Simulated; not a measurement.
# C8Pt5Rb8CoF6, a composed functional: a self-consistent calculation at fixed positions

Program: an electronic-structure code (development build), plane waves with its own PAW datasets. The cell is a stack of two films. It was generated, and needn't be a real material.

## Input

Lengths are in Å, energies in eV and positions fractional. Keys for the starting density, mixing and convergence are left out.

```yaml
crystal:
  lattice:
    - [5.228297, 0.059999, -0.000362]
    - [-2.559327, 4.502616, -0.084105]
    - [-0.001829, -0.465572, 27.193238]
  atoms:
    - { symbol: C, position: [0.518267, 0.18495, 0.180868] }
    - { symbol: C, position: [0.491376, 0.177332, 0.382898] }
    - { symbol: C, position: [0.499022, 0.163391, 0.58378] }
    - { symbol: C, position: [0.527261, 0.184144, 0.785109] }
    - { symbol: C, position: [0.494147, 0.175204, 0.025424] }
    - { symbol: C, position: [0.500109, 0.177207, 0.225419] }
    - { symbol: C, position: [0.480117, 0.14644, 0.431231] }
    - { symbol: C, position: [0.487735, 0.202816, 0.630783] }
    - { symbol: Pt, position: [0.521296, 0.185106, 0.101887] }
    - { symbol: Pt, position: [0.493596, 0.183211, 0.30659] }
    - { symbol: Pt, position: [0.498966, 0.1626, 0.504188] }
    - { symbol: Pt, position: [0.505154, 0.192045, 0.706516] }
    - { symbol: Rb, position: [0.827109, 0.839908, 0.15804] }
    - { symbol: Rb, position: [0.820613, 0.837741, 0.360821] }
    - { symbol: Rb, position: [0.840274, 0.850072, 0.562319] }
    - { symbol: Rb, position: [0.842521, 0.835325, 0.768633] }
    - { symbol: Rb, position: [0.180541, 0.500074, 0.047379] }
    - { symbol: Rb, position: [0.173323, 0.506252, 0.253172] }
    - { symbol: Rb, position: [0.154849, 0.522533, 0.450838] }
    - { symbol: Rb, position: [0.169272, 0.509586, 0.655244] }
    - { symbol: Pt, position: [0.408397, 0.639914, 0.938149] }
    - { symbol: Co, position: [0.718113, 0.265234, 0.857147] }
    - { symbol: F, position: [0.131273, 0.296073, 0.969503] }
    - { symbol: F, position: [0.610431, 0.409259, 0.911656] }
    - { symbol: F, position: [0.151882, 0.465099, 0.874505] }
    - { symbol: F, position: [0.694209, 0.941389, 0.898083] }
    - { symbol: F, position: [0.212414, 0.82642, 0.955491] }
    - { symbol: F, position: [0.285648, 0.050519, 0.832443] }
kpoints:
  mp_grid: { grid: [4, 4, 1], shift: [0.0, 0.0, 0.5] }
magnetization:
  spin_polarized: false
scf:
  occupations: { method: fermi_dirac }
  lower_state_search: "off"
hamiltonian:
  pseudopotentials: { kind: paw }
  xc:
    exchange: { pbe: { weight: 1.0, kappa: 0.563, mu: 0.1282 } }
    correlation: pbesol
basis:
  ecutwfc: 420
```

## Result

- Free energy: -99531.7125 eV per cell, -3554.7040 eV per atom (its zero depends on the PAW datasets)
- Energy extrapolated to zero smearing: -99531.5234 eV per cell
- Valence electrons: 253
- k-points at the start of the run: 10
- Spin: not polarised

Electrons near each atom are the smooth valence density's integral over a sphere (radii in Å: C 1.06, Pt 1.40, Rb 1.40, Co 1.39, F 0.96). The spheres may overlap, only waves up to 11 Å⁻¹ are summed, and the values aren't ionic charges.

| Atom | Electrons |
|---|---|
| C 1 | 4.34 |
| C 2 | 4.08 |
| C 3 | 4.11 |
| C 4 | 3.37 |
| C 5 | 3.15 |
| C 6 | 4.29 |
| C 7 | 4.16 |
| C 8 | 4.17 |
| Pt 9 | 17.00 |
| Pt 10 | 17.01 |
| Pt 11 | 17.11 |
| Pt 12 | 17.02 |
| Rb 13 | 7.48 |
| Rb 14 | 7.48 |
| Rb 15 | 7.47 |
| Rb 16 | 7.47 |
| Rb 17 | 7.55 |
| Rb 18 | 7.47 |
| Rb 19 | 7.48 |
| Rb 20 | 7.48 |
| Pt 21 | 17.65 |
| Co 22 | 16.72 |
| F 23 | 6.73 |
| F 24 | 6.70 |
| F 25 | 6.64 |
| F 26 | 6.71 |
| F 27 | 6.77 |
| F 28 | 6.61 |

Long-wave Fourier components of the smooth valence density, as its integral over the cell times exp(-iG·r), in electrons:

| h k l | d, Å | Re | Im |
|---|---|---|---|
| 0 0 1 | 27.180 | 27.3 | 19.8 |
| 0 0 2 | 13.590 | 10.5 | 30.2 |
| 0 0 3 | 9.060 | -6.19 | 22.1 |
| 0 0 4 | 6.795 | -13.3 | 9.88 |
| 0 0 5 | 5.436 | -49.2 | 6.27 |
| 1 0 0 | 4.574 | -72.5 | -3.91 |
| 0 0 6 | 4.530 | 0.81 | 1.97 |
| 0 1 0 | 4.530 | 15.4 | -61.2 |
| 1 0 -1 | 4.524 | 5.33 | -7.72 |
| 1 0 1 | 4.498 | -4.65 | -5.60 |
| 0 1 -1 | 4.494 | -19.7 | 9.71 |
| 1 -1 0 | 4.482 | -39.1 | -41.1 |
| 0 1 1 | 4.442 | -15.9 | 1.46 |
| 1 -1 1 | 4.435 | -9.40 | 20.1 |

This state isn't known to be the ground state.
